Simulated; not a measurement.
# NH3, PBEsol: a self-consistent calculation at fixed positions

Program: an electronic-structure code (development build), plane waves with its own PAW datasets. The system is an isolated atom, molecule or cluster in a periodic box.

## Input

Lengths are in Å, energies in eV and positions fractional. Keys for the starting density, mixing and convergence are left out.

```yaml
crystal:
  lattice:
    - [9.038083, 0.0, 0.0]
    - [0.0, 9.020048, 0.0]
    - [0.0, 0.0, 8.035449]
  atoms:
    - { symbol: "N", position: [0.515112516, 0.479946584, 0.46132098] }
    - { symbol: H, position: [0.589855364, 0.410964656, 0.513732561] }
    - { symbol: H, position: [0.410144636, 0.437382628, 0.478668113] }
    - { symbol: H, position: [0.510129481, 0.589035344, 0.53867902] }
kpoints:
  mp_grid: { grid: [1, 1, 1], shift: [0.0, 0.0, 0.0] }
magnetization:
  spin_polarized: false
scf:
  occupations: { method: fermi_dirac }
  lower_state_search: "off"
hamiltonian:
  pseudopotentials: { kind: paw }
  xc: pbesol
basis:
  ecutwfc: 420
```

## Result

- Free energy: -426.1785 eV per cell, -106.5446 eV per atom (its zero depends on the PAW datasets)
- Energy extrapolated to zero smearing: -426.1785 eV per cell
- Valence electrons: 8
- k-points at the start of the run: 1
- Spin: not polarised

Electrons near each atom are the smooth valence density's integral over a sphere (radii in Å: N 1.02, H 0.66). The spheres may overlap, only waves up to 11 Å⁻¹ are summed, and the values aren't ionic charges.

| Atom | Electrons |
|---|---|
| N 1 | 5.28 |
| H 2 | 0.97 |
| H 3 | 0.93 |
| H 4 | 0.73 |

Long-wave Fourier components of the smooth valence density, as its integral over the cell times exp(-iG·r), in electrons:

| h k l | d, Å | Re | Im |
|---|---|---|---|
| 1 0 0 | 9.038 | -7.36 | 0.56 |
| 0 1 0 | 9.020 | -7.29 | -0.94 |
| 0 0 1 | 8.035 | -7.23 | -1.14 |
| 1 1 0 | 6.385 | 6.79 | 0.31 |
| 1 -1 0 | 6.385 | 6.63 | -1.29 |
| 1 0 1 | 6.005 | 6.70 | 0.57 |
| 1 0 -1 | 6.005 | 6.60 | -1.57 |
| 0 1 1 | 6.000 | 6.37 | 1.96 |
| 0 1 -1 | 6.000 | 6.81 | -0.23 |
| 1 1 1 | 4.999 | -6.00 | -1.32 |
| 1 1 -1 | 4.999 | -6.31 | 0.72 |
| 1 -1 1 | 4.999 | -6.27 | 0.14 |
| 1 -1 -1 | 4.999 | -5.75 | 2.22 |
| 2 0 0 | 4.519 | 5.75 | -0.94 |

This state isn't known to be the ground state.
